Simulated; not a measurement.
# Pd3, PBE: a self-consistent calculation at fixed positions

Program: an electronic-structure code (development build), plane waves with its own PAW datasets. The cell is a crystal's, with a point defect. It was generated, and needn't be a real material.

## Input

Lengths are in Å, energies in eV and positions fractional. Keys for the starting density, mixing and convergence are left out.

```yaml
crystal:
  lattice:
    - [4.002342, -0.112712, -0.041598]
    - [-0.112712, 3.987088, 0.115177]
    - [-0.041598, 0.115177, 4.160797]
  atoms:
    - { symbol: Pd, position: [0.981228, 0.492585, 0.482654] }
    - { symbol: Pd, position: [0.563372, 0.983946, 0.492087] }
    - { symbol: Pd, position: [0.477061, 0.54248, 0.996188] }
kpoints:
  mp_grid: { grid: [5, 5, 4], shift: [0.5, 0.0, 0.5] }
magnetization:
  spin_polarized: false
scf:
  occupations: { method: fermi_dirac }
  lower_state_search: "off"
hamiltonian:
  pseudopotentials: { kind: paw }
  xc: pbe
basis:
  ecutwfc: 420
```

## Result

- Free energy: -20916.5661 eV per cell, -6972.1887 eV per atom (its zero depends on the PAW datasets)
- Energy extrapolated to zero smearing: -20916.4748 eV per cell
- Valence electrons: 54
- k-points at the start of the run: 50
- Spin: not polarised

Electrons near each atom are the smooth valence density's integral over a sphere (radii in Å: Pd 1.40). The spheres may overlap, only waves up to 11 Å⁻¹ are summed, and the values aren't ionic charges.

| Atom | Electrons |
|---|---|
| Pd 1 | 17.07 |
| Pd 2 | 17.08 |
| Pd 3 | 17.01 |

Long-wave Fourier components of the smooth valence density, as its integral over the cell times exp(-iG·r), in electrons:

| h k l | d, Å | Re | Im |
|---|---|---|---|
| 0 0 1 | 4.155 | -14.0 | -1.90 |
| 1 0 0 | 3.997 | -12.7 | 5.04 |
| 0 1 0 | 3.978 | -13.4 | 4.42 |
| 0 1 1 | 2.957 | -11.1 | 2.81 |
| 1 0 -1 | 2.907 | -12.3 | -6.39 |
| 1 -1 0 | 2.901 | -10.8 | 9.11 |
| 1 0 1 | 2.855 | -11.3 | -8.19 |
| 0 1 -1 | 2.797 | -10.5 | 1.88 |
| 1 1 0 | 2.744 | -10.2 | 0.03 |
| 1 -1 -1 | 2.441 | 26.6 | -1.74 |
| 1 -1 1 | 2.321 | 25.3 | 1.51 |
| 1 1 1 | 2.318 | 26.5 | -0.67 |
| 1 1 -1 | 2.263 | 25.7 | -3.79 |
| 0 0 2 | 2.078 | 23.3 | 2.85 |

This state isn't known to be the ground state.
